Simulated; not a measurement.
# CoGeNi2S4, PBE: a self-consistent calculation at fixed positions

Program: an electronic-structure code (development build), plane waves with its own PAW datasets. The cell is a known structure type with other elements put in, at an estimated volume. It was generated, and needn't be a real material.

## Input

Lengths are in Å, energies in eV and positions fractional. Keys for the starting density, mixing and convergence are left out.

```yaml
crystal:
  lattice:
    - [0.0, 5.215694, 0.0]
    - [5.215694, 0.0, 0.0]
    - [2.607847, 2.607847, -5.110278]
  atoms:
    - { symbol: Co, position: [0.0, 0.0, 0.0] }
    - { symbol: Ge, position: [0.5, 0.5, 0.0] }
    - { symbol: Ni, position: [0.75, 0.25, 0.5] }
    - { symbol: Ni, position: [0.25, 0.75, 0.5] }
    - { symbol: S, position: [0.3931, 0.3931, 0.7534] }
    - { symbol: S, position: [0.6069, 0.1465, 0.2466] }
    - { symbol: S, position: [0.8535, 0.8535, 0.7534] }
    - { symbol: S, position: [0.1465, 0.6069, 0.2466] }
kpoints:
  mp_grid: { grid: [4, 4, 4], shift: [0.0, 0.0, 0.0] }
magnetization:
  spin_polarized: false
scf:
  occupations: { method: fermi_dirac, width: 0.0424 }
  lower_state_search: "off"
hamiltonian:
  pseudopotentials: { kind: paw }
  xc: pbe
basis:
  ecutwfc: 420
```

## Result

- Free energy: -24709.5523 eV per cell, -3088.6940 eV per atom (its zero depends on the PAW datasets)
- Energy extrapolated to zero smearing: -24709.5177 eV per cell
- Valence electrons: 91
- k-points at the start of the run: 13
- Spin: not polarised

Electrons near each atom are the smooth valence density's integral over a sphere (radii in Å: Co 1.39, Ge 1.40, Ni 1.38, S 1.32). The spheres may overlap, only waves up to 11 Å⁻¹ are summed, and the values aren't ionic charges.

| Atom | Electrons |
|---|---|
| Co 1 | 16.49 |
| Ge 2 | 13.90 |
| Ni 3 | 17.80 |
| Ni 4 | 17.80 |
| S 5 | 5.61 |
| S 6 | 5.61 |
| S 7 | 5.61 |
| S 8 | 5.61 |

Long-wave Fourier components of the smooth valence density, as its integral over the cell times exp(-iG·r), in electrons:

| h k l | d, Å | Re | Im |
|---|---|---|---|
| 0 0 1 | 5.110 | -4.88 | 0.00 |
| 0 1 0 | 4.646 | 1.70 | 0.00 |
| 0 1 1 | 4.646 | 1.70 | 0.00 |
| 1 0 0 | 4.646 | 1.70 | 0.00 |
| 1 0 1 | 4.646 | 1.70 | 0.00 |
| 1 1 1 | 3.688 | -5.03 | 0.00 |
| 1 -1 0 | 3.688 | -5.03 | 0.00 |
| 1 1 0 | 2.991 | 49.3 | 10.2 |
| 1 1 2 | 2.991 | 49.3 | -10.2 |
| 1 -1 1 | 2.991 | 49.3 | 10.2 |
| 1 -1 -1 | 2.991 | 49.3 | -10.2 |
| 0 1 2 | 2.852 | 3.76 | 0.00 |
| 0 1 -1 | 2.852 | 3.76 | 0.00 |
| 1 0 2 | 2.852 | 3.76 | 0.00 |

This state isn't known to be the ground state.
